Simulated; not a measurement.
# TiF6Sc, PBE: a self-consistent calculation at fixed positions

Program: an electronic-structure code (development build), plane waves with its own PAW datasets. The cell is a known structure type with other elements put in, then strained and with its atoms displaced. It was generated, and needn't be a real material.

## Input

Lengths are in Å, energies in eV and positions fractional. Keys for the starting density, mixing and convergence are left out.

```yaml
crystal:
  lattice:
    - [-0.006544, 4.090544, 4.106197]
    - [4.15466, 0.014508, 4.085144]
    - [4.217078, 4.13191, -0.047909]
  atoms:
    - { symbol: Ti, position: [0.490995, 0.504277, 0.529225] }
    - { symbol: F, position: [0.283454, 0.256725, 0.739849] }
    - { symbol: F, position: [0.752411, 0.80073, 0.242645] }
    - { symbol: F, position: [0.727876, 0.249938, 0.207667] }
    - { symbol: F, position: [0.214897, 0.791999, 0.781541] }
    - { symbol: F, position: [0.298833, 0.730376, 0.225449] }
    - { symbol: F, position: [0.788932, 0.215564, 0.741234] }
    - { symbol: Sc, position: [0.066501, 0.990835, 0.995642] }
kpoints:
  mp_grid: { grid: [4, 4, 4], shift: [0.0, 0.5, 0.0] }
magnetization:
  spin_polarized: false
scf:
  occupations: { method: fermi_dirac }
  lower_state_search: "off"
hamiltonian:
  pseudopotentials: { kind: paw }
  xc: pbe
basis:
  ecutwfc: 420
```

## Result

- Free energy: -9495.3523 eV per cell, -1186.9190 eV per atom (its zero depends on the PAW datasets)
- Energy extrapolated to zero smearing: -9495.2247 eV per cell
- Valence electrons: 65
- k-points at the start of the run: 32
- Spin: not polarised

Electrons near each atom are the smooth valence density's integral over a sphere (radii in Å: Ti 1.40, F 0.96, Sc 1.40). The spheres may overlap, only waves up to 11 Å⁻¹ are summed, and the values aren't ionic charges.

| Atom | Electrons |
|---|---|
| Ti 1 | 10.73 |
| F 2 | 6.76 |
| F 3 | 6.67 |
| F 4 | 6.67 |
| F 5 | 6.78 |
| F 6 | 6.75 |
| F 7 | 6.68 |
| Sc 8 | 10.57 |

Long-wave Fourier components of the smooth valence density, as its integral over the cell times exp(-iG·r), in electrons:

| h k l | d, Å | Re | Im |
|---|---|---|---|
| 0 0 1 | 4.835 | 2.72 | 1.92 |
| 1 0 0 | 4.771 | -2.75 | -3.23 |
| 1 1 1 | 4.761 | 3.12 | -1.02 |
| 0 1 0 | 4.740 | 3.08 | 0.23 |
| 0 1 1 | 4.188 | 28.7 | 1.86 |
| 1 1 0 | 4.119 | 28.5 | 0.50 |
| 1 0 1 | 4.104 | 27.6 | 0.05 |
| 1 0 -1 | 2.961 | 1.40 | -4.72 |
| 1 1 2 | 2.951 | 3.16 | -8.43 |
| 0 1 -1 | 2.917 | 2.42 | 1.36 |
| 1 2 1 | 2.913 | 3.95 | 3.72 |
| 1 -1 0 | 2.912 | 2.92 | -0.14 |
| 2 1 1 | 2.898 | 0.90 | 4.47 |
| 0 1 2 | 2.540 | -7.06 | 3.69 |

This state isn't known to be the ground state.
